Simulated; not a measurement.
# Ag2Ho2, PBE: a self-consistent calculation at fixed positions

Program: an electronic-structure code (development build), plane waves with its own PAW datasets. The cell matches entry 1509377 of the Crystallography Open Database, at 1.046 times its volume per atom.

## Input

Lengths are in Å, energies in eV and positions fractional. Keys for the starting density, mixing and convergence are left out.

```yaml
crystal:
  lattice:
    - [3.65423816, 0.0, 3.65423816]
    - [0.0, 3.65423816, 0.0]
    - [3.65423816, 0.0, -3.65423816]
  atoms:
    - { symbol: Ag, position: [0.0, 0.0, 0.0] }
    - { symbol: Ag, position: [0.5, 0.0, 0.5] }
    - { symbol: Ho, position: [0.0, 0.5, 0.5] }
    - { symbol: Ho, position: [0.5, 0.5, 0.0] }
kpoints:
  mp_grid: { grid: [4, 5, 4], shift: [0.0, 0.5, 0.0] }
magnetization:
  spin_polarized: true
scf:
  occupations: { method: fermi_dirac, width: 0.136 }
hamiltonian:
  pseudopotentials: { kind: paw }
  xc: pbe
basis:
  ecutwfc: 420
```

## Result

- Free energy: -37821.3635 eV per cell, -9455.3409 eV per atom (its zero depends on the PAW datasets)
- Energy extrapolated to zero smearing: -37821.0980 eV per cell
- Valence electrons: 80
- k-points at the start of the run: 42 (the crystal's symmetry wasn't imposed)
- Spin: collinear
- Total spin moment of the cell: about 0.0 μB

Electrons near each atom are the smooth valence density's integral over a sphere (radii in Å: Ag 1.40, Ho 1.40). The spheres may overlap, only waves up to 11 Å⁻¹ are summed, and the values aren't ionic charges. The spin moments are the program's own, from other spheres that don't overlap.

| Atom | Electrons | Spin moment, μB |
|---|---|---|
| Ag 1 | 18.12 | 0.00 |
| Ag 2 | 18.12 | 0.00 |
| Ho 3 | 18.83 | -3.51 |
| Ho 4 | 18.83 | 3.51 |

Long-wave Fourier components of the smooth valence density, as its integral over the cell times exp(-iG·r), in electrons:

| h k l | d, Å | Re | Im |
|---|---|---|---|
| 0 1 0 | 3.654 | -1.76 | 0.00 |
| 1 0 1 | 3.654 | -1.77 | 0.00 |
| 1 0 -1 | 3.654 | -1.77 | 0.00 |
| 0 0 2 | 2.584 | 46.4 | 0.00 |
| 1 1 1 | 2.584 | 46.4 | 0.00 |
| 1 1 -1 | 2.584 | 46.4 | 0.00 |
| 1 -1 1 | 2.584 | 46.4 | 0.00 |
| 1 -1 -1 | 2.584 | 46.4 | 0.00 |
| 2 0 0 | 2.584 | 46.4 | 0.00 |
| 0 1 2 | 2.110 | -2.38 | 0.00 |
| 0 1 -2 | 2.110 | -2.38 | 0.00 |
| 2 1 0 | 2.110 | -2.38 | 0.00 |
| 2 -1 0 | 2.110 | -2.38 | 0.00 |
| 0 2 0 | 1.827 | 31.3 | 0.00 |

This state isn't known to be the ground state. An open f shell has many self-consistent states, and a run often ends in a higher one.
